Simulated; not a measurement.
# H8Na2Ga2, LDA: a self-consistent calculation at fixed positions

Program: an electronic-structure code (development build), plane waves with its own PAW datasets. The cell is strained, with displaced atoms. It was generated, and needn't be a real material.

## Input

Lengths are in Å, energies in eV and positions fractional. Keys for the starting density, mixing and convergence are left out.

```yaml
crystal:
  lattice:
    - [3.354216, 3.16947, 0.107877]
    - [3.42308, -3.244375, 0.041853]
    - [-0.150193, -0.072038, -7.078225]
  atoms:
    - { symbol: H, position: [0.207219, 0.206526, 0.751961] }
    - { symbol: H, position: [0.803691, 0.813639, 0.26521] }
    - { symbol: H, position: [0.208947, 0.177266, 0.25949] }
    - { symbol: H, position: [0.823242, 0.831302, 0.744604] }
    - { symbol: H, position: [0.693663, 0.287812, 0.582431] }
    - { symbol: H, position: [0.284656, 0.690179, 0.066272] }
    - { symbol: H, position: [0.310833, 0.677706, 0.417751] }
    - { symbol: H, position: [0.692021, 0.285573, 0.923899] }
    - { symbol: Na, position: [0.357796, 0.647017, 0.767876] }
    - { symbol: Na, position: [0.666574, 0.361805, 0.244449] }
    - { symbol: Ga, position: [0.835673, 0.158721, 0.759878] }
    - { symbol: Ga, position: [0.158877, 0.837333, 0.232914] }
kpoints:
  mp_grid: { grid: [4, 4, 3], shift: [0.0, 0.5, 0.0] }
magnetization:
  spin_polarized: false
scf:
  occupations: { method: fermi_dirac }
  lower_state_search: "off"
hamiltonian:
  pseudopotentials: { kind: paw }
  xc: lda
basis:
  ecutwfc: 420
```

## Result

- Free energy: -10472.6908 eV per cell, -872.7242 eV per atom (its zero depends on the PAW datasets)
- Energy extrapolated to zero smearing: -10472.6908 eV per cell
- Valence electrons: 52
- k-points at the start of the run: 24
- Spin: not polarised

Electrons near each atom are the smooth valence density's integral over a sphere (radii in Å: H 0.66, Na 1.40, Ga 1.40). The spheres may overlap, only waves up to 11 Å⁻¹ are summed, and the values aren't ionic charges.

| Atom | Electrons |
|---|---|
| H 1 | 0.62 |
| H 2 | 0.63 |
| H 3 | 0.64 |
| H 4 | 0.67 |
| H 5 | 0.69 |
| H 6 | 0.71 |
| H 7 | 0.64 |
| H 8 | 0.72 |
| Na 9 | 8.23 |
| Na 10 | 8.23 |
| Ga 11 | 12.71 |
| Ga 12 | 12.56 |

Long-wave Fourier components of the smooth valence density, as the integral over the cell of the density times exp(-iG·r), in electrons:

| h k l | d, Å | Re | Im |
|---|---|---|---|
| 0 0 1 | 7.072 | 3.09 | 0.07 |
| 0 1 0 | 4.709 | 2.41 | 0.23 |
| 1 0 0 | 4.604 | 2.93 | 0.73 |
| 0 1 -1 | 3.946 | -7.41 | 0.19 |
| 1 0 -1 | 3.940 | 7.28 | 0.18 |
| 0 1 1 | 3.893 | 7.84 | 1.47 |
| 1 0 1 | 3.782 | -6.44 | -1.99 |
| 0 0 2 | 3.536 | -34.6 | 0.48 |
| 1 1 0 | 3.386 | 33.8 | -0.24 |
| 1 -1 0 | 3.206 | -11.6 | 0.23 |
| 1 1 -1 | 3.107 | 4.01 | -0.17 |
| 1 1 1 | 3.003 | 1.32 | 0.20 |
| 1 -1 -1 | 2.943 | 26.8 | -0.42 |
| 1 -1 1 | 2.897 | -28.9 | 0.50 |

This state isn't known to be the ground state.
